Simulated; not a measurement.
# Mn5Dy, a composed functional: a self-consistent calculation at fixed positions

Program: an electronic-structure code (development build), plane waves with its own PAW datasets. The cell is a known structure type with other elements put in, at an estimated volume. It was generated, and needn't be a real material.

## Input

Lengths are in Å, energies in eV and positions fractional. Keys for the starting density, mixing and convergence are left out.

```yaml
crystal:
  lattice:
    - [2.654499, 4.597724, 0.0]
    - [-2.654499, 4.597724, 0.0]
    - [0.0, 0.0, 4.125411]
  atoms:
    - { symbol: Mn, position: [0.3333, 0.3334, 0.0] }
    - { symbol: Mn, position: [0.6666, 0.6667, 0.0] }
    - { symbol: Dy, position: [0.0, 0.0, 0.0] }
    - { symbol: Mn, position: [0.5, 0.5, 0.5] }
    - { symbol: Mn, position: [0.5, 0.0, 0.5] }
    - { symbol: Mn, position: [0.0, 0.5, 0.5] }
kpoints:
  mp_grid: { grid: [4, 4, 4], shift: [0.0, 0.0, 0.0] }
magnetization:
  spin_polarized: false
scf:
  occupations: { method: fermi_dirac, width: 0.0329 }
  lower_state_search: standard
hamiltonian:
  pseudopotentials: { kind: paw }
  xc: { exchange: r2scan, correlation: pbe }
basis:
  ecutwfc: 500
```

## Result

- Free energy: -30122.7656 eV per cell, -5020.4609 eV per atom (its zero depends on the PAW datasets)
- Energy extrapolated to zero smearing: -30122.7158 eV per cell
- Valence electrons: 95
- k-points at the start of the run: 21
- Spin: not polarised

Electrons near each atom are the smooth valence density's integral over a sphere (radii in Å: Mn 1.40, Dy 1.40). The spheres may overlap, only waves up to 11 Å⁻¹ are summed, and the values aren't ionic charges.

| Atom | Electrons |
|---|---|
| Mn 1 | 14.50 |
| Mn 2 | 14.50 |
| Dy 3 | 17.73 |
| Mn 4 | 14.50 |
| Mn 5 | 14.50 |
| Mn 6 | 14.50 |

Long-wave Fourier components of the smooth valence density, as its integral over the cell times exp(-iG·r), in electrons:

| h k l | d, Å | Re | Im |
|---|---|---|---|
| 0 1 0 | 4.598 | -9.42 | 0.00 |
| 1 0 0 | 4.598 | -9.42 | 0.00 |
| 1 1 0 | 4.598 | -9.42 | 0.00 |
| 0 0 1 | 4.125 | 2.97 | 0.00 |
| 0 1 1 | 3.071 | 12.8 | 0.00 |
| 0 1 -1 | 3.071 | 12.8 | 0.00 |
| 1 0 1 | 3.071 | 12.8 | 0.00 |
| 1 0 -1 | 3.071 | 12.8 | 0.00 |
| 1 1 1 | 3.071 | 12.8 | 0.00 |
| 1 1 -1 | 3.071 | 12.8 | 0.00 |
| 1 -1 0 | 2.655 | 20.9 | 0.01 |
| 1 2 0 | 2.655 | 20.9 | -0.01 |
| 2 1 0 | 2.655 | 20.9 | 0.01 |
| 0 2 0 | 2.299 | 27.0 | 0.01 |

This state isn't known to be the ground state.
